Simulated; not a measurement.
# Ir3B2Lu, PBE: a self-consistent calculation at fixed positions

Program: an electronic-structure code (development build), plane waves with its own PAW datasets. The cell is a known structure type with other elements put in, then strained and with its atoms displaced. It was generated, and needn't be a real material.

## Input

Lengths are in Å, energies in eV and positions fractional. Keys for the starting density, mixing and convergence are left out.

```yaml
crystal:
  lattice:
    - [2.717089, 4.688777, -0.000555]
    - [-2.735511, 4.699413, 0.004908]
    - [-0.003034, 0.001396, 3.008104]
  atoms:
    - { symbol: Ir, position: [0.516432, 0.534432, 0.528172] }
    - { symbol: Ir, position: [0.462328, 0.01545, 0.491809] }
    - { symbol: Ir, position: [0.00238, 0.556795, 0.476293] }
    - { symbol: B, position: [0.36393, 0.324488, 0.023654] }
    - { symbol: B, position: [0.664471, 0.637144, 0.991803] }
    - { symbol: Lu, position: [0.982366, 0.01051, 0.005004] }
kpoints:
  mp_grid: { grid: [4, 4, 6], shift: [0.0, 0.0, 0.0] }
magnetization:
  spin_polarized: false
scf:
  occupations: { method: tetrahedron }
  lower_state_search: "off"
hamiltonian:
  pseudopotentials: { kind: paw }
  xc: pbe
basis:
  ecutwfc: 420
```

## Result

- Free energy: -50852.5098 eV per cell, -8475.4183 eV per atom (its zero depends on the PAW datasets)
- Valence electrons: 82
- k-points at the start of the run: 52
- Spin: not polarised

Electrons near each atom are the smooth valence density's integral over a sphere (radii in Å: Ir 1.40, B 1.15, Lu 1.40). The spheres may overlap, only waves up to 11 Å⁻¹ are summed, and the values aren't ionic charges.

| Atom | Electrons |
|---|---|
| Ir 1 | 16.82 |
| Ir 2 | 16.43 |
| Ir 3 | 16.32 |
| B 4 | 3.21 |
| B 5 | 3.79 |
| Lu 6 | 23.04 |

Long-wave Fourier components of the smooth valence density, as the integral over the cell of the density times exp(-iG·r), in electrons:

| h k l | d, Å | Re | Im |
|---|---|---|---|
| 0 1 0 | 4.723 | 6.14 | 4.67 |
| 1 0 0 | 4.707 | 5.28 | 0.57 |
| 1 1 0 | 4.694 | 6.31 | -0.35 |
| 0 0 1 | 3.008 | -9.71 | -0.92 |
| 1 -1 0 | 2.726 | 10.1 | -2.72 |
| 1 2 0 | 2.719 | 8.22 | -1.57 |
| 2 1 0 | 2.710 | 9.88 | 12.8 |
| 0 1 1 | 2.540 | 21.4 | -6.10 |
| 1 0 -1 | 2.536 | 22.4 | 5.74 |
| 0 1 -1 | 2.535 | 21.7 | -3.75 |
| 1 1 1 | 2.534 | 23.8 | 3.92 |
| 1 0 1 | 2.533 | 21.6 | 0.36 |
| 1 1 -1 | 2.532 | 21.5 | -1.17 |
| 0 2 0 | 2.361 | 33.4 | -11.6 |

This state isn't known to be the ground state.
